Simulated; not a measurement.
# Sn2Co2S16Cu4Re4, a composed functional: a self-consistent calculation at fixed positions

Program: an electronic-structure code (development build), plane waves with its own PAW datasets. The cell is a stack of two films. It was generated, and needn't be a real material.

## Input

Lengths are in Å, energies in eV and positions fractional. Keys for the starting density, mixing and convergence are left out.

```yaml
crystal:
  lattice:
    - [5.854582, -0.268582, 0.085588]
    - [-2.587136, -5.310641, -0.152338]
    - [0.23642, 0.312431, 15.906926]
  atoms:
    - { symbol: Sn, position: [0.550995, 0.28351, 0.091035] }
    - { symbol: Sn, position: [0.74288, 0.663411, 0.373191] }
    - { symbol: Co, position: [0.150615, 0.46353, 0.236746] }
    - { symbol: Co, position: [0.354396, 0.901391, 0.518231] }
    - { symbol: S, position: [0.124739, 0.948427, 0.053169] }
    - { symbol: S, position: [0.336673, 0.35102, 0.340349] }
    - { symbol: S, position: [0.070425, 0.776982, 0.264509] }
    - { symbol: S, position: [0.254533, 0.172579, 0.552113] }
    - { symbol: S, position: [0.744449, 0.162385, 0.205471] }
    - { symbol: S, position: [0.942936, 0.563424, 0.491508] }
    - { symbol: S, position: [0.441887, 0.585685, 0.130554] }
    - { symbol: S, position: [0.634031, 0.988144, 0.410793] }
    - { symbol: Cu, position: [0.240129, 0.670557, 0.01958] }
    - { symbol: Cu, position: [0.443323, 0.077495, 0.303673] }
    - { symbol: Cu, position: [0.837203, 0.863436, 0.164032] }
    - { symbol: Cu, position: [0.041906, 0.27253, 0.449283] }
    - { symbol: S, position: [0.535123, 0.15856, 0.855692] }
    - { symbol: S, position: [0.376697, 0.33646, 0.699991] }
    - { symbol: S, position: [0.875343, 0.350914, 0.672422] }
    - { symbol: S, position: [0.038602, 0.160356, 0.885146] }
    - { symbol: Re, position: [0.758459, 0.061285, 0.781981] }
    - { symbol: Re, position: [0.140571, 0.441411, 0.782231] }
    - { symbol: S, position: [0.870046, 0.839691, 0.679102] }
    - { symbol: S, position: [0.043167, 0.672831, 0.886858] }
    - { symbol: Re, position: [0.76287, 0.508626, 0.775187] }
    - { symbol: Re, position: [0.156699, 0.001303, 0.779947] }
    - { symbol: S, position: [0.539763, 0.655854, 0.861958] }
    - { symbol: S, position: [0.385658, 0.843707, 0.698693] }
kpoints:
  mp_grid: { grid: [4, 4, 2], shift: [0.5, 0.5, 0.5] }
magnetization:
  spin_polarized: false
scf:
  occupations: { method: fermi_dirac, width: 0.027 }
  lower_state_search: "off"
hamiltonian:
  pseudopotentials: { kind: paw }
  xc: { exchange: slater, correlation: lyp }
basis:
  ecutwfc: 420
```

## Result

- Free energy: -103494.7640 eV per cell, -3696.2416 eV per atom (its zero depends on the PAW datasets)
- Energy extrapolated to zero smearing: -103494.7436 eV per cell
- Valence electrons: 294
- k-points at the start of the run: 16
- Spin: not polarised

Electrons near each atom are the smooth valence density's integral over a sphere (radii in Å: Sn 1.40, Co 1.39, S 1.32, Cu 1.40, Re 1.40). The spheres may overlap, only waves up to 11 Å⁻¹ are summed, and the values aren't ionic charges.

| Atom | Electrons |
|---|---|
| Sn 1 | 12.47 |
| Sn 2 | 12.49 |
| Co 3 | 16.85 |
| Co 4 | 16.80 |
| S 5 | 5.44 |
| S 6 | 5.64 |
| S 7 | 5.49 |
| S 8 | 5.46 |
| S 9 | 5.50 |
| S 10 | 5.35 |
| S 11 | 5.56 |
| S 12 | 5.48 |
| Cu 13 | 18.70 |
| Cu 14 | 19.21 |
| Cu 15 | 18.91 |
| Cu 16 | 18.86 |
| S 17 | 6.16 |
| S 18 | 5.90 |
| S 19 | 5.95 |
| S 20 | 5.97 |
| Re 21 | 14.98 |
| Re 22 | 14.78 |
| S 23 | 5.69 |
| S 24 | 5.60 |
| Re 25 | 14.78 |
| Re 26 | 14.73 |
| S 27 | 5.53 |
| S 28 | 5.55 |

Long-wave Fourier components of the smooth valence density, as its integral over the cell times exp(-iG·r), in electrons:

| h k l | d, Å | Re | Im |
|---|---|---|---|
| 0 0 1 | 15.891 | 0.23 | -2.42 |
| 0 0 2 | 7.946 | -48.1 | 18.9 |
| 0 1 0 | 5.420 | 8.71 | -2.41 |
| 1 0 0 | 5.381 | 16.3 | -23.4 |
| 0 0 3 | 5.297 | -35.7 | -48.5 |
| 0 1 -1 | 5.197 | -20.1 | 20.5 |
| 1 0 1 | 5.111 | -2.80 | 14.8 |
| 1 0 -1 | 5.082 | 1.40 | -12.3 |
| 0 1 1 | 5.065 | -8.12 | 17.8 |
| 1 -1 0 | 4.912 | -18.6 | 3.87 |
| 1 -1 1 | 4.756 | 6.27 | -5.23 |
| 1 -1 -1 | 4.632 | 0.82 | 3.04 |
| 0 1 -2 | 4.568 | -15.8 | 18.5 |
| 1 0 2 | 4.475 | -6.25 | -22.4 |

This state isn't known to be the ground state.
